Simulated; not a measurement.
# HSnGaCa, r2SCAN: a self-consistent calculation at fixed positions

Program: an electronic-structure code (development build), plane waves with its own PAW datasets. The cell matches entry 4124019 of the Crystallography Open Database, at 1.038 times its volume per atom.

## Input

Lengths are in Å, energies in eV and positions fractional. Keys for the starting density, mixing and convergence are left out.

```yaml
crystal:
  lattice:
    - [2.219877, 3.844935, 0.0]
    - [-2.219877, 3.844935, 0.0]
    - [0.0, 0.0, 5.029704]
  atoms:
    - { symbol: H, position: [0.6667, 0.6666, 0.964] }
    - { symbol: Sn, position: [0.3333, 0.3334, 0.4465] }
    - { symbol: Ga, position: [0.6667, 0.6666, 0.6164] }
    - { symbol: Ca, position: [0.0, 0.0, 0.0] }
kpoints:
  mp_grid: { grid: [5, 5, 4], shift: [0.0, 0.0, 0.5] }
magnetization:
  spin_polarized: false
scf:
  occupations: { method: fermi_dirac }
  lower_state_search: "off"
hamiltonian:
  pseudopotentials: { kind: paw }
  xc: r2scan
basis:
  ecutwfc: 500
```

## Result

- Free energy: -11668.2936 eV per cell, -2917.0734 eV per atom (its zero depends on the PAW datasets)
- Energy extrapolated to zero smearing: -11668.2920 eV per cell
- Valence electrons: 38
- k-points at the start of the run: 30
- Spin: not polarised

Electrons near each atom are the smooth valence density's integral over a sphere (radii in Å: H 0.66, Sn 1.40, Ga 1.40, Ca 1.40). The spheres may overlap, only waves up to 11 Å⁻¹ are summed, and the values aren't ionic charges.

| Atom | Electrons |
|---|---|
| H 1 | 0.65 |
| Sn 2 | 12.36 |
| Ga 3 | 12.13 |
| Ca 4 | 8.33 |

Long-wave Fourier components of the smooth valence density, as its integral over the cell times exp(-iG·r), in electrons:

| h k l | d, Å | Re | Im |
|---|---|---|---|
| 0 0 1 | 5.030 | -10.5 | 3.95 |
| 0 1 0 | 3.845 | -3.90 | 1.00 |
| 1 0 0 | 3.845 | -3.89 | 1.01 |
| 1 1 0 | 3.845 | -3.89 | -1.01 |
| 0 1 1 | 3.055 | 4.75 | -0.29 |
| 0 1 -1 | 3.055 | 20.4 | 3.20 |
| 1 0 1 | 3.055 | 4.74 | -0.29 |
| 1 0 -1 | 3.055 | 20.4 | 3.20 |
| 1 1 1 | 3.055 | 20.4 | -3.20 |
| 1 1 -1 | 3.055 | 4.74 | 0.29 |
| 0 0 2 | 2.515 | 11.6 | -3.65 |
| 1 2 0 | 2.220 | 18.0 | 0.00 |
| 1 -1 0 | 2.220 | 18.0 | 0.00 |
| 2 1 0 | 2.220 | 18.0 | 0.00 |

This state isn't known to be the ground state.
